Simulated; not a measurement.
# BaHGeGa, PBE: a self-consistent calculation at fixed positions

Program: an electronic-structure code (development build), plane waves with its own PAW datasets. The cell is a known structure type with other elements put in, at an estimated volume. It was generated, and needn't be a real material.

## Input

Lengths are in Å, energies in eV and positions fractional. Keys for the starting density, mixing and convergence are left out.

```yaml
crystal:
  lattice:
    - [4.402269, 0.0, 0.0]
    - [-2.201135, 3.812481, 0.0]
    - [0.0, 0.0, 5.181146]
  atoms:
    - { symbol: Ba, position: [0.0, 0.0, 0.0] }
    - { symbol: H, position: [0.6667, 0.3333, 0.9056] }
    - { symbol: Ge, position: [0.3333, 0.6667, 0.4402] }
    - { symbol: Ga, position: [0.6667, 0.3333, 0.5585] }
kpoints:
  mp_grid: { grid: [5, 5, 4], shift: [0.0, 0.0, 0.5] }
magnetization:
  spin_polarized: false
scf:
  occupations: { method: fermi_dirac }
  lower_state_search: "off"
hamiltonian:
  pseudopotentials: { kind: paw }
  xc: pbe
basis:
  ecutwfc: 420
```

## Result

- Free energy: -14045.4177 eV per cell, -3511.3544 eV per atom (its zero depends on the PAW datasets)
- Energy extrapolated to zero smearing: -14045.4153 eV per cell
- Valence electrons: 38
- k-points at the start of the run: 30
- Spin: not polarised

Electrons near each atom are the smooth valence density's integral over a sphere (radii in Å: Ba 1.40, H 0.66, Ge 1.40, Ga 1.40). The spheres may overlap, only waves up to 11 Å⁻¹ are summed, and the values aren't ionic charges.

| Atom | Electrons |
|---|---|
| Ba 1 | 7.38 |
| H 2 | 0.66 |
| Ge 3 | 12.93 |
| Ga 4 | 12.07 |

Long-wave Fourier components of the smooth valence density, as its integral over the cell times exp(-iG·r), in electrons:

| h k l | d, Å | Re | Im |
|---|---|---|---|
| 0 0 1 | 5.181 | -14.4 | 0.08 |
| 0 1 0 | 3.812 | -6.11 | 0.00 |
| 1 0 0 | 3.812 | -6.11 | 0.00 |
| 1 -1 0 | 3.812 | -6.13 | 0.00 |
| 0 1 1 | 3.071 | 18.5 | -1.05 |
| 0 1 -1 | 3.071 | 5.73 | -0.98 |
| 1 0 1 | 3.071 | 5.73 | 0.98 |
| 1 0 -1 | 3.071 | 18.5 | 1.05 |
| 1 -1 1 | 3.071 | 18.5 | -1.05 |
| 1 -1 -1 | 3.071 | 5.74 | -0.98 |
| 0 0 2 | 2.591 | 15.3 | 1.01 |
| 1 1 0 | 2.201 | 17.3 | 0.00 |
| 1 -2 0 | 2.201 | 17.3 | 0.00 |
| 2 -1 0 | 2.201 | 17.3 | 0.00 |

This state isn't known to be the ground state.
